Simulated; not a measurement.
# Hg2Ce2Cs2Se6, PBE: a self-consistent calculation at fixed positions

Program: an electronic-structure code (development build), plane waves with its own PAW datasets. The cell is strained, with displaced atoms. It was generated, and needn't be a real material.

## Input

Lengths are in Å, energies in eV and positions fractional. Keys for the starting density, mixing and convergence are left out.

```yaml
crystal:
  lattice:
    - [4.380028, 0.090706, -0.026493]
    - [2.026464, -7.965855, -0.008378]
    - [0.068576, 0.006988, -11.617076]
  atoms:
    - { symbol: Hg, position: [0.462186, 0.088959, 0.745119] }
    - { symbol: Hg, position: [0.547382, 0.929295, 0.278724] }
    - { symbol: Ce, position: [0.041941, 0.97043, 0.011901] }
    - { symbol: Ce, position: [0.024301, 0.018898, 0.488075] }
    - { symbol: Cs, position: [0.748294, 0.496706, 0.737678] }
    - { symbol: Cs, position: [0.277687, 0.506328, 0.258822] }
    - { symbol: Se, position: [0.371514, 0.250171, 0.953247] }
    - { symbol: Se, position: [0.606561, 0.7472, 0.447057] }
    - { symbol: Se, position: [0.651369, 0.75244, 0.041874] }
    - { symbol: Se, position: [0.342503, 0.288818, 0.554477] }
    - { symbol: Se, position: [0.029604, 0.87394, 0.745521] }
    - { symbol: Se, position: [0.948646, 0.131493, 0.254891] }
kpoints:
  mp_grid: { grid: [4, 3, 2], shift: [0.0, 0.5, 0.5] }
magnetization:
  spin_polarized: false
scf:
  occupations: { method: fermi_dirac }
  lower_state_search: "off"
hamiltonian:
  pseudopotentials: { kind: paw }
  xc: pbe
basis:
  ecutwfc: 420
```

## Result

- Free energy: -84947.5857 eV per cell, -7078.9655 eV per atom (its zero depends on the PAW datasets)
- Energy extrapolated to zero smearing: -84947.2720 eV per cell
- Valence electrons: 178
- k-points at the start of the run: 12
- Spin: not polarised

Electrons near each atom are the smooth valence density's integral over a sphere (radii in Å: Hg 1.40, Ce 1.40, Cs 1.40, Se 1.40). The spheres may overlap, only waves up to 11 Å⁻¹ are summed, and the values aren't ionic charges.

| Atom | Electrons |
|---|---|
| Hg 1 | 18.53 |
| Hg 2 | 18.67 |
| Ce 3 | 9.26 |
| Ce 4 | 9.26 |
| Cs 5 | 6.69 |
| Cs 6 | 6.68 |
| Se 7 | 14.93 |
| Se 8 | 15.08 |
| Se 9 | 15.04 |
| Se 10 | 14.98 |
| Se 11 | 14.96 |
| Se 12 | 15.06 |

Long-wave Fourier components of the smooth valence density, as its integral over the cell times exp(-iG·r), in electrons:

| h k l | d, Å | Re | Im |
|---|---|---|---|
| 0 0 1 | 11.616 | -5.46 | -0.69 |
| 0 1 0 | 8.006 | 54.7 | -1.02 |
| 0 1 -1 | 6.595 | -13.3 | 4.39 |
| 0 1 1 | 6.590 | 14.6 | -1.49 |
| 0 0 2 | 5.808 | -10.4 | 5.42 |
| 0 1 -2 | 4.703 | -18.8 | -2.82 |
| 0 1 2 | 4.699 | -26.5 | 10.1 |
| 1 0 0 | 4.267 | -26.0 | -1.88 |
| 1 1 0 | 4.179 | -29.8 | 2.04 |
| 1 0 1 | 4.021 | 19.0 | 2.35 |
| 0 2 0 | 4.003 | -12.7 | 4.84 |
| 1 0 -1 | 3.990 | -13.8 | 2.21 |
| 1 1 1 | 3.946 | -23.0 | 1.35 |
| 1 1 -1 | 3.918 | 21.2 | 6.16 |

This state isn't known to be the ground state.
